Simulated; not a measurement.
# FeO3Ba, a composed functional: a self-consistent calculation at fixed positions

Program: an electronic-structure code (development build), plane waves with its own PAW datasets. The cell is strained, with displaced atoms. It was generated, and needn't be a real material.

## Input

Lengths are in Å, energies in eV and positions fractional. Keys for the starting density, mixing and convergence are left out.

```yaml
crystal:
  lattice:
    - [4.189386, -0.023461, -0.003585]
    - [-0.023461, 4.11968, -0.165266]
    - [-0.003585, -0.165266, 3.891968]
  atoms:
    - { symbol: Fe, position: [0.496895, 0.500629, 0.493609], spin: 4.0 }
    - { symbol: O, position: [0.498456, 0.494433, 0.997693] }
    - { symbol: O, position: [0.994327, 0.509834, 0.503338] }
    - { symbol: O, position: [0.501794, 0.015533, 0.499898] }
    - { symbol: Ba, position: [0.997132, 0.985684, 0.996475] }
kpoints:
  mp_grid: { grid: [3, 3, 3], shift: [0, 0, 0] }
magnetization:
  spin_polarized: true
scf:
  occupations: { method: fermi_dirac }
hamiltonian:
  pseudopotentials: { kind: paw }
  xc:
    exchange: pbe
    correlation: pbe
    exx: { coeff: 0.42, omega: 0.331 }
basis:
  ecutwfc: 420
```

## Result

The hybrid ran on the mesh above. Its free energy and density were then corrected to a 4×5×5 mesh, by adding the change that a PBE run showed between the two meshes.

- Free energy: -12139.2121 eV per cell, -2427.8424 eV per atom (its zero depends on the PAW datasets)
- Valence electrons: 44
- k-points at the start of the run: 14
- Spin: collinear
- Total spin moment of the cell: about 3.9 μB

Electrons near each atom are the smooth valence density's integral over a sphere (radii in Å: Fe 1.40, O 0.95, Ba 1.40). The spheres may overlap, only waves up to 11 Å⁻¹ are summed, and the values aren't ionic charges. The spin moments are the program's own, from other spheres that don't overlap.

| Atom | Electrons | Spin moment, μB |
|---|---|---|
| Fe 1 | 15.58 | 3.92 |
| O 2 | 5.69 | -0.03 |
| O 3 | 5.64 | -0.12 |
| O 4 | 5.65 | -0.10 |
| Ba 5 | 7.38 | 0.00 |

Long-wave Fourier components of the smooth valence density, as the integral over the cell of the density times exp(-iG·r), in electrons:

| h k l | d, Å | Re | Im |
|---|---|---|---|
| 1 0 0 | 4.189 | -12.5 | 0.05 |
| 0 1 0 | 4.109 | -12.5 | 0.15 |
| 0 0 1 | 3.882 | -12.5 | -0.22 |
| 1 -1 0 | 2.950 | 9.74 | -0.93 |
| 0 1 -1 | 2.946 | 9.72 | -0.08 |
| 1 1 0 | 2.917 | 9.61 | 1.32 |
| 1 0 -1 | 2.851 | 9.41 | -0.52 |
| 1 0 1 | 2.844 | 9.36 | 0.55 |
| 0 1 1 | 2.712 | 8.92 | 0.55 |
| 1 -1 1 | 2.417 | 3.80 | -0.13 |
| 1 1 -1 | 2.402 | 3.72 | 0.09 |
| 1 -1 -1 | 2.287 | 3.13 | 0.59 |
| 1 1 1 | 2.267 | 3.05 | -0.65 |
| 2 0 0 | 2.095 | 19.5 | 0.60 |

This state isn't known to be the ground state. The atoms' spin moments are those before the correction to the finer mesh. A hybrid can settle in a wrong state on a partly filled d or f shell, so these values are doubtful.
